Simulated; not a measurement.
# In4Au2Li2, a composed functional: a self-consistent calculation at fixed positions

Program: an electronic-structure code (development build), plane waves with its own PAW datasets. The cell is a known structure type with other elements put in, at an estimated volume. It was generated, and needn't be a real material.

## Input

Lengths are in Å, energies in eV and positions fractional. Keys for the starting density, mixing and convergence are left out.

```yaml
crystal:
  lattice:
    - [4.374084, 0.0, 0.0]
    - [2.187042, -5.165082, 0.0]
    - [0.0, 0.0, -7.040958]
  atoms:
    - { symbol: In, position: [0.36364, 0.27272, 0.94763] }
    - { symbol: In, position: [0.63636, 0.72728, 0.44763] }
    - { symbol: In, position: [0.63636, 0.72728, 0.05237] }
    - { symbol: In, position: [0.36364, 0.27272, 0.55237] }
    - { symbol: Au, position: [0.78946, 0.42108, 0.75] }
    - { symbol: Au, position: [0.21054, 0.57892, 0.25] }
    - { symbol: Li, position: [0.07593, 0.84814, 0.75] }
    - { symbol: Li, position: [0.92407, 0.15186, 0.25] }
kpoints:
  mp_grid: { grid: [3, 2, 2], shift: [0, 0, 0] }
magnetization:
  spin_polarized: false
scf:
  occupations: { method: fermi_dirac }
hamiltonian:
  pseudopotentials: { kind: paw }
  xc: { preset: r2scan0, exx: 0.22 }
basis:
  ecutwfc: 500
```

## Result

The hybrid ran on the mesh above. Its free energy and density were then corrected to a 5×4×3 mesh, by adding the change that an r2SCAN run showed between the two meshes.

- Free energy: -49180.8869 eV per cell, -6147.6109 eV per atom (its zero depends on the PAW datasets)
- Valence electrons: 96
- k-points at the start of the run: 8
- Spin: not polarised

Electrons near each atom are the smooth valence density's integral over a sphere (radii in Å: In 1.40, Au 1.40, Li 1.40). The spheres may overlap, only waves up to 11 Å⁻¹ are summed, and the values aren't ionic charges.

| Atom | Electrons |
|---|---|
| In 1 | 11.64 |
| In 2 | 11.64 |
| In 3 | 11.64 |
| In 4 | 11.64 |
| Au 5 | 18.14 |
| Au 6 | 18.14 |
| Li 7 | 2.49 |
| Li 8 | 2.49 |

Long-wave Fourier components of the smooth valence density, as its integral over the cell times exp(-iG·r), in electrons:

| h k l | d, Å | Re | Im |
|---|---|---|---|
| 0 1 0 | 5.165 | -31.3 | 0.00 |
| 0 1 1 | 4.165 | 22.6 | 0.00 |
| 0 1 -1 | 4.165 | -22.6 | 0.00 |
| 1 0 0 | 4.028 | -13.7 | 0.00 |
| 1 1 0 | 4.028 | -13.7 | 0.00 |
| 0 0 2 | 3.521 | -3.40 | 0.00 |
| 1 0 1 | 3.496 | -15.5 | 0.00 |
| 1 0 -1 | 3.496 | 15.5 | 0.00 |
| 1 1 1 | 3.496 | 15.5 | 0.00 |
| 1 1 -1 | 3.496 | -15.5 | 0.00 |
| 0 1 2 | 2.909 | 14.8 | 0.00 |
| 0 1 -2 | 2.909 | 14.8 | 0.00 |
| 1 2 0 | 2.706 | 9.20 | 0.00 |
| 1 -1 0 | 2.706 | 9.15 | 0.00 |

This state isn't known to be the ground state.
